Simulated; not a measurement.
# Yb2Ga4Cl4Be2, r2SCAN: a self-consistent calculation at fixed positions

Program: an electronic-structure code (development build), plane waves with its own PAW datasets. The cell is a stack of two films. It was generated, and needn't be a real material.

## Input

Lengths are in Å, energies in eV and positions fractional. Keys for the starting density, mixing and convergence are left out.

```yaml
crystal:
  lattice:
    - [6.125301, 0.006855, -0.002448]
    - [1.885937, -4.336913, 0.005431]
    - [-0.004259, -0.014979, 10.677508]
  atoms:
    - { symbol: Yb, position: [0.656248, 0.175774, 0.111717] }
    - { symbol: Yb, position: [0.222823, 0.882924, 0.337657] }
    - { symbol: Ga, position: [0.232279, 0.883055, 0.077015] }
    - { symbol: Ga, position: [0.801266, 0.601325, 0.296478] }
    - { symbol: Ga, position: [0.084994, 0.447406, 0.149011] }
    - { symbol: Ga, position: [0.650258, 0.161366, 0.376076] }
    - { symbol: Cl, position: [0.43615, 0.948115, 0.875921] }
    - { symbol: Cl, position: [0.595451, 0.870339, 0.547422] }
    - { symbol: Cl, position: [0.785823, 0.281927, 0.762774] }
    - { symbol: Cl, position: [0.25828, 0.550685, 0.668081] }
    - { symbol: Be, position: [0.525004, 0.166802, 0.71516] }
    - { symbol: Be, position: [0.526216, 0.661491, 0.717272] }
kpoints:
  mp_grid: { grid: [3, 4, 2], shift: [0.5, 0.5, 0.0] }
magnetization:
  spin_polarized: false
scf:
  occupations: { method: methfessel_paxton, width: 0.052 }
  lower_state_search: standard
hamiltonian:
  pseudopotentials: { kind: paw }
  xc: r2scan
basis:
  ecutwfc: 500
```

## Result

- Free energy: -47300.4904 eV per cell, -3941.7075 eV per atom (its zero depends on the PAW datasets)
- Energy extrapolated to zero smearing: -47300.4908 eV per cell
- Valence electrons: 132
- k-points at the start of the run: 12
- Spin: not polarised

Electrons near each atom are the smooth valence density's integral over a sphere (radii in Å: Yb 1.40, Ga 1.40, Cl 1.28, Be 1.31). The spheres may overlap, only waves up to 11 Å⁻¹ are summed, and the values aren't ionic charges.

| Atom | Electrons |
|---|---|
| Yb 1 | 21.97 |
| Yb 2 | 21.98 |
| Ga 3 | 12.03 |
| Ga 4 | 12.19 |
| Ga 5 | 12.18 |
| Ga 6 | 12.07 |
| Cl 7 | 6.30 |
| Cl 8 | 6.32 |
| Cl 9 | 6.37 |
| Cl 10 | 6.36 |
| Be 11 | 2.55 |
| Be 12 | 2.65 |

Long-wave Fourier components of the smooth valence density, as its integral over the cell times exp(-iG·r), in electrons:

| h k l | d, Å | Re | Im |
|---|---|---|---|
| 0 0 1 | 10.678 | 6.50 | -49.1 |
| 1 0 0 | 5.620 | -11.5 | 0.98 |
| 0 0 2 | 5.339 | -18.4 | -7.05 |
| 1 0 -1 | 4.977 | 1.26 | 8.01 |
| 1 0 1 | 4.969 | 1.83 | -9.66 |
| 1 1 0 | 4.379 | 15.5 | 1.99 |
| 0 1 0 | 4.339 | 20.2 | -1.45 |
| 1 1 1 | 4.053 | 2.05 | -1.76 |
| 1 1 -1 | 4.049 | 0.38 | 11.8 |
| 0 1 1 | 4.024 | 2.29 | -23.7 |
| 0 1 -1 | 4.016 | -0.51 | -4.29 |
| 1 0 -2 | 3.874 | -13.5 | -0.01 |
| 1 0 2 | 3.867 | -6.88 | -2.97 |
| 0 0 3 | 3.559 | 13.5 | -29.8 |

This state isn't known to be the ground state.
